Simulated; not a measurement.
# F6CdTi, r2SCAN +U: a self-consistent calculation at fixed positions

Program: an electronic-structure code (development build), plane waves with its own PAW datasets. The cell is strained, with displaced atoms. It was generated, and needn't be a real material.

## Input

Lengths are in Å, energies in eV and positions fractional. Keys for the starting density, mixing and convergence are left out.

```yaml
crystal:
  lattice:
    - [5.239857, 0.032733, 0.025167]
    - [-2.591581, 4.559785, -0.043775]
    - [-2.58827, 1.477235, 4.565059]
  atoms:
    - { symbol: F, position: [0.356565, 0.992562, 0.169544] }
    - { symbol: F, position: [0.07332, 0.21807, 0.24802] }
    - { symbol: F, position: [0.802465, 0.670932, 0.23257] }
    - { symbol: F, position: [0.613002, 0.05959, 0.802806] }
    - { symbol: F, position: [0.948009, 0.80094, 0.762914] }
    - { symbol: F, position: [0.251252, 0.410819, 0.799999] }
    - { symbol: Cd, position: [0.001415, 0.994532, 0.992189] }
    - { symbol: Ti, position: [0.508604, 0.470974, 0.519017] }
kpoints:
  mp_grid: { grid: [4, 4, 4], shift: [0.0, 0.5, 0.0] }
magnetization:
  spin_polarized: true
scf:
  occupations: { method: gaussian, width: 0.049 }
hamiltonian:
  pseudopotentials: { kind: paw }
  xc: r2scan
  hubbard:
    projectors: all-electron-ortho-atomic
    sites: [{ species: Ti, l: d, u_eff: 5.29 }]
basis:
  ecutwfc: 500
```

## Result

- Free energy: -15624.6430 eV per cell, -1953.0804 eV per atom (its zero depends on the PAW datasets)
- Energy extrapolated to zero smearing: -15624.6430 eV per cell
- Valence electrons: 74
- k-points at the start of the run: 32
- Spin: collinear
- Total spin moment of the cell: about 2.0 μB

Electrons near each atom are the smooth valence density's integral over a sphere (radii in Å: F 0.96, Cd 1.40, Ti 1.40). The spheres may overlap, only waves up to 11 Å⁻¹ are summed, and the values aren't ionic charges. The spin moments are the program's own, from other spheres that don't overlap.

| Atom | Electrons | Spin moment, μB |
|---|---|---|
| F 1 | 6.93 | 0.24 |
| F 2 | 6.74 | 0.02 |
| F 3 | 6.86 | 0.03 |
| F 4 | 6.76 | 0.09 |
| F 5 | 6.83 | 0.04 |
| F 6 | 6.74 | 0.05 |
| Cd 7 | 21.14 | 0.34 |
| Ti 8 | 10.05 | 0.85 |

Eigenvalues of the Hubbard occupation matrices (spin up; spin down):

- Ti 8 3d: 0.05 0.05 0.13 0.18 0.99; 0.03 0.04 0.04 0.10 0.13

Long-wave Fourier components of the smooth valence density, as the integral over the cell of the density times exp(-iG·r), in electrons:

| h k l | d, Å | Re | Im |
|---|---|---|---|
| 0 0 1 | 4.588 | 15.9 | 2.07 |
| 0 1 0 | 4.360 | 14.5 | -1.08 |
| 1 0 0 | 4.341 | 12.3 | -1.64 |
| 1 -1 -1 | 4.277 | 11.0 | 1.88 |
| 1 -1 0 | 3.806 | 28.1 | -4.53 |
| 1 0 -1 | 3.805 | 21.5 | 0.33 |
| 0 1 1 | 3.786 | 25.0 | -0.11 |
| 0 1 -1 | 2.768 | 22.4 | 2.34 |
| 1 0 1 | 2.751 | 15.9 | -4.88 |
| 1 -1 -2 | 2.718 | 19.4 | -2.04 |
| 1 1 0 | 2.651 | 4.19 | 5.23 |
| 1 -2 -1 | 2.622 | 6.66 | -5.56 |
| 2 -1 -1 | 2.620 | 2.76 | -4.46 |
| 1 -1 1 | 2.367 | -0.18 | -0.88 |

This state isn't known to be the ground state.
